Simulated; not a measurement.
# Sc2LiOsC4, a composed functional: a self-consistent calculation at fixed positions

Program: an electronic-structure code (development build), plane waves with its own PAW datasets. The cell is a crystal's, with a point defect. It was generated, and needn't be a real material.

## Input

Lengths are in Å, energies in eV and positions fractional. Keys for the starting density, mixing and convergence are left out.

```yaml
crystal:
  lattice:
    - [0.04913, 4.322733, 0.091002]
    - [3.190282, 0.036492, -0.040179]
    - [1.694319, 2.054092, -5.764878]
  atoms:
    - { symbol: Sc, position: [0.48724, 0.995619, 0.005588] }
    - { symbol: Li, position: [0.189771, 0.16611, 0.617101] }
    - { symbol: Sc, position: [0.803488, 0.789376, 0.381586] }
    - { symbol: Os, position: [0.007713, 0.487329, 0.002354] }
    - { symbol: C, position: [0.537982, 0.360046, 0.254923] }
    - { symbol: C, position: [0.214089, 0.366457, 0.262129] }
    - { symbol: C, position: [0.473877, 0.641086, 0.741992] }
    - { symbol: C, position: [0.776394, 0.627737, 0.744063] }
kpoints:
  mp_grid: { grid: [5, 6, 3], shift: [0.0, 0.0, 0.5] }
magnetization:
  spin_polarized: false
scf:
  occupations: { method: cold, width: 0.24 }
  lower_state_search: "off"
hamiltonian:
  pseudopotentials: { kind: paw }
  xc: { exchange: pbe, correlation: none }
basis:
  ecutwfc: 420
```

## Result

- Free energy: -16662.4589 eV per cell, -2082.8074 eV per atom (its zero depends on the PAW datasets)
- Energy extrapolated to zero smearing: -16662.4593 eV per cell
- Valence electrons: 57
- k-points at the start of the run: 46
- Spin: not polarised

Electrons near each atom are the smooth valence density's integral over a sphere (radii in Å: Sc 1.40, Li 1.40, Os 1.40, C 1.06). The spheres may overlap, only waves up to 11 Å⁻¹ are summed, and the values aren't ionic charges.

| Atom | Electrons |
|---|---|
| Sc 1 | 10.48 |
| Li 2 | 3.36 |
| Sc 3 | 10.24 |
| Os 4 | 15.46 |
| C 5 | 4.40 |
| C 6 | 4.39 |
| C 7 | 4.46 |
| C 8 | 4.46 |

Long-wave Fourier components of the smooth valence density, as its integral over the cell times exp(-iG·r), in electrons:

| h k l | d, Å | Re | Im |
|---|---|---|---|
| 0 0 1 | 5.785 | 13.4 | -5.06 |
| 1 0 0 | 4.105 | 2.47 | 4.48 |
| 1 0 1 | 3.990 | 3.10 | -6.30 |
| 0 1 1 | 3.095 | -6.32 | -4.57 |
| 0 1 0 | 3.054 | -6.51 | 4.06 |
| 1 0 -1 | 2.940 | -0.86 | -2.87 |
| 0 0 2 | 2.892 | 6.51 | 3.63 |
| 1 0 2 | 2.817 | -0.85 | 0.73 |
| 1 1 1 | 2.595 | -1.18 | 0.67 |
| 1 -1 0 | 2.537 | -1.51 | -0.12 |
| 0 1 2 | 2.490 | -2.61 | 0.10 |
| 0 1 -1 | 2.426 | -1.82 | -2.62 |
| 1 1 0 | 2.372 | -17.4 | 0.47 |
| 1 -1 -1 | 2.364 | -16.5 | 2.91 |

This state isn't known to be the ground state.
